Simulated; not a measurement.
# Al4La4I2, PBE with spin-orbit coupling: a self-consistent calculation at fixed positions

Program: an electronic-structure code (development build), plane waves with its own PAW datasets. The cell is a crystal's, with a point defect. It was generated, and needn't be a real material.

## Input

Lengths are in Å, energies in eV and positions fractional. Keys for the starting density, mixing and convergence are left out.

```yaml
crystal:
  lattice:
    - [4.417935, 0.001329, -0.020507]
    - [-2.207817, 3.893033, -0.039505]
    - [-0.08258, -0.231374, 17.938917]
  atoms:
    - { symbol: Al, position: [0.675318, 0.359929, 0.015066] }
    - { symbol: Al, position: [0.312309, 0.683928, 0.51018] }
    - { symbol: Al, position: [0.666765, 0.320486, 0.488675] }
    - { symbol: Al, position: [0.304468, 0.656683, 0.98704] }
    - { symbol: La, position: [0.320438, 0.677957, 0.25995] }
    - { symbol: I, position: [0.685449, 0.338743, 0.751646] }
    - { symbol: La, position: [0.024637, 0.030103, 0.114822] }
    - { symbol: La, position: [0.983165, 0.012478, 0.619104] }
    - { symbol: La, position: [0.998057, 0.015066, 0.375191] }
    - { symbol: I, position: [0.031258, 0.021927, 0.884742] }
kpoints:
  mp_grid: { grid: [5, 5, 1], shift: [0.5, 0.5, 0.5] }
magnetization:
  noncollinear: true
  spin_orbit: true
scf:
  occupations: { method: gaussian, width: 0.0117 }
hamiltonian:
  pseudopotentials: { kind: paw_fr }
  xc: pbe
basis:
  ecutwfc: 420
```

## Result

- Free energy: -42205.6805 eV per cell, -4220.5680 eV per atom (its zero depends on the PAW datasets)
- Energy extrapolated to zero smearing: -42205.6800 eV per cell
- Valence electrons: 90
- k-points at the start of the run: 13
- Spin: spinor wavefunctions, with every site's spin moment under 0.01 μB

Electrons near each atom are the smooth valence density's integral over a sphere (radii in Å: Al 1.40, La 1.40, I 1.40). The spheres may overlap, only waves up to 11 Å⁻¹ are summed, and the values aren't ionic charges.

| Atom | Electrons |
|---|---|
| Al 1 | 2.14 |
| Al 2 | 2.14 |
| Al 3 | 2.14 |
| Al 4 | 2.01 |
| La 5 | 8.28 |
| I 6 | 15.10 |
| La 7 | 8.22 |
| La 8 | 8.13 |
| La 9 | 8.29 |
| I 10 | 15.05 |

Long-wave Fourier components of the smooth valence density, as the integral over the cell of the density times exp(-iG·r), in electrons:

| h k l | d, Å | Re | Im |
|---|---|---|---|
| 0 0 1 | 17.934 | 4.66 | 9.80 |
| 0 0 2 | 8.967 | -11.5 | 7.76 |
| 0 0 3 | 5.978 | -1.10 | -1.04 |
| 0 0 4 | 4.484 | -7.12 | -1.94 |
| 0 1 0 | 3.893 | 17.8 | -8.99 |
| 1 0 0 | 3.843 | 19.6 | 3.48 |
| 1 -1 0 | 3.842 | 15.8 | -4.80 |
| 0 1 -1 | 3.825 | -10.5 | -1.93 |
| 0 1 1 | 3.784 | 19.9 | -1.49 |
| 1 0 -1 | 3.774 | 20.2 | -4.06 |
| 1 -1 1 | 3.760 | 19.8 | -1.30 |
| 1 -1 -1 | 3.753 | -8.30 | -2.61 |
| 1 0 1 | 3.742 | -9.67 | -0.74 |
| 0 1 -2 | 3.605 | 8.75 | -1.12 |

This state isn't known to be the ground state.
